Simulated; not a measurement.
# Cl6Rb2V2, r2SCAN: a self-consistent calculation at fixed positions

Program: an electronic-structure code (development build), plane waves with its own PAW datasets. The cell is a slab in vacuum. It was generated, and needn't be a real material.

## Input

Lengths are in Å, energies in eV and positions fractional. Keys for the starting density, mixing and convergence are left out.

```yaml
crystal:
  lattice:
    - [12.653159, 0.0, 0.0]
    - [-0.037478, 6.037481, 0.0]
    - [0.0, 0.0, 19.13907856]
  atoms:
    - { symbol: Cl, position: [0.551972, 0.264462, 0.5514413] }
    - { symbol: Cl, position: [0.449917, 0.74258, 0.46102694] }
    - { symbol: Cl, position: [0.300267, 0.252525, 0.46086229] }
    - { symbol: Cl, position: [0.224434, 0.747556, 0.55059106] }
    - { symbol: Cl, position: [0.807313, 0.242833, 0.44411752] }
    - { symbol: Cl, position: [0.951054, 0.747263, 0.44577916] }
    - { symbol: Rb, position: [0.053398, 0.253106, 0.54724751] }
    - { symbol: Rb, position: [0.717919, 0.741231, 0.55082072] }
    - { symbol: V, position: [0.380924, 0.009408, 0.54561289] }
    - { symbol: V, position: [0.376073, 0.511614, 0.55588249] }
kpoints:
  mp_grid: { grid: [2, 3, 1], shift: [0.0, 0.0, 0.0] }
magnetization:
  spin_polarized: false
scf:
  occupations: { method: fermi_dirac }
  lower_state_search: "off"
hamiltonian:
  pseudopotentials: { kind: paw }
  xc: r2scan
efield:
  axis: 3
  dipole_correction: true
basis:
  ecutwfc: 500
```

## Result

- Free energy: -18898.6696 eV per cell, -1889.8670 eV per atom (its zero depends on the PAW datasets)
- Energy extrapolated to zero smearing: -18898.4096 eV per cell
- Valence electrons: 86
- k-points at the start of the run: 4
- Spin: not polarised

Electrons near each atom are the smooth valence density's integral over a sphere (radii in Å: Cl 1.28, Rb 1.40, V 1.40). The spheres may overlap, only waves up to 11 Å⁻¹ are summed, and the values aren't ionic charges.

| Atom | Electrons |
|---|---|
| Cl 1 | 6.16 |
| Cl 2 | 6.19 |
| Cl 3 | 6.18 |
| Cl 4 | 6.23 |
| Cl 5 | 6.06 |
| Cl 6 | 6.07 |
| Rb 7 | 7.42 |
| Rb 8 | 7.42 |
| V 9 | 11.75 |
| V 10 | 11.74 |

Long-wave Fourier components of the smooth valence density, as its integral over the cell times exp(-iG·r), in electrons:

| h k l | d, Å | Re | Im |
|---|---|---|---|
| 0 0 1 | 19.139 | -80.5 | 9.18 |
| 1 0 0 | 12.653 | -16.7 | -16.3 |
| 1 0 1 | 10.555 | 21.8 | 8.87 |
| 1 0 -1 | 10.555 | 9.84 | 22.2 |
| 0 0 2 | 9.569 | 65.3 | -16.6 |
| 1 0 2 | 7.632 | -24.1 | -1.50 |
| 1 0 -2 | 7.632 | -2.62 | -25.3 |
| 0 0 3 | 6.380 | -44.1 | 21.3 |
| 2 0 0 | 6.327 | -0.47 | 24.7 |
| 0 1 0 | 6.037 | -1.33 | 0.12 |
| 2 0 1 | 6.007 | 1.50 | -23.7 |
| 2 0 -1 | 6.007 | -0.72 | -22.8 |
| 0 1 1 | 5.758 | 0.79 | -1.08 |
| 0 1 -1 | 5.758 | 1.29 | 0.89 |

This state isn't known to be the ground state.
